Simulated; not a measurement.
# KY2MnO5, a composed functional: a self-consistent calculation at fixed positions

Program: an electronic-structure code (development build), plane waves with its own PAW datasets. The cell is a known structure type with other elements put in, at an estimated volume. It was generated, and needn't be a real material.

## Input

Lengths are in Å, energies in eV and positions fractional. Keys for the starting density, mixing and convergence are left out.

```yaml
crystal:
  lattice:
    - [0.0, 5.8705007, 0.0]
    - [3.83248586, 0.0, 0.0]
    - [1.91624344, 2.93525035, -5.76910899]
  atoms:
    - { symbol: K, position: [0.5, 0.0, 0.0] }
    - { symbol: "Y", position: [0.2027, 0.2027, 0.5946] }
    - { symbol: "Y", position: [0.7973, 0.7973, 0.4054] }
    - { symbol: Mn, position: [0.0, 0.5, 0.0] }
    - { symbol: O, position: [0.3895, 0.6487, 0.7026] }
    - { symbol: O, position: [0.9079, 0.6487, 0.7026] }
    - { symbol: O, position: [0.6105, 0.3513, 0.2974] }
    - { symbol: O, position: [0.0921, 0.3513, 0.2974] }
    - { symbol: O, position: [0.0, 0.0, 0.0] }
kpoints:
  mp_grid: { grid: [4, 5, 3], shift: [0.0, 0.0, 0.0] }
magnetization:
  spin_polarized: false
scf:
  occupations: { method: fermi_dirac }
  lower_state_search: "off"
hamiltonian:
  pseudopotentials: { kind: paw }
  xc: { exchange: b88, correlation: pbe }
basis:
  ecutwfc: 420
```

## Result

- Free energy: -16025.9232 eV per cell, -1780.6581 eV per atom (its zero depends on the PAW datasets)
- Energy extrapolated to zero smearing: -16025.8383 eV per cell
- Valence electrons: 76
- k-points at the start of the run: 31
- Spin: not polarised

Electrons near each atom are the smooth valence density's integral over a sphere (radii in Å: K 1.40, Y 1.40, Mn 1.40, O 0.95). The spheres may overlap, only waves up to 11 Å⁻¹ are summed, and the values aren't ionic charges.

| Atom | Electrons |
|---|---|
| K 1 | 7.85 |
| Y 2 | 8.92 |
| Y 3 | 8.92 |
| Mn 4 | 14.78 |
| O 5 | 5.62 |
| O 6 | 5.62 |
| O 7 | 5.62 |
| O 8 | 5.62 |
| O 9 | 5.73 |

Long-wave Fourier components of the smooth valence density, as its integral over the cell times exp(-iG·r), in electrons:

| h k l | d, Å | Re | Im |
|---|---|---|---|
| 0 0 1 | 5.769 | 5.48 | 0.00 |
| 1 0 0 | 5.232 | 16.8 | 0.00 |
| 1 0 1 | 5.232 | 16.8 | 0.00 |
| 0 1 0 | 3.637 | -8.85 | 0.00 |
| 0 1 1 | 3.637 | -8.85 | 0.00 |
| 1 0 2 | 3.217 | 0.05 | 0.00 |
| 1 0 -1 | 3.217 | 0.05 | 0.00 |
| 1 -1 0 | 3.209 | -1.06 | 0.00 |
| 1 1 1 | 3.209 | -1.06 | 0.00 |
| 2 0 1 | 2.935 | 12.0 | 0.00 |
| 0 0 2 | 2.885 | 8.41 | 0.00 |
| 1 -1 1 | 2.804 | -18.1 | 0.00 |
| 1 1 0 | 2.804 | -18.1 | 0.00 |
| 1 1 2 | 2.804 | -18.1 | 0.00 |

This state isn't known to be the ground state.
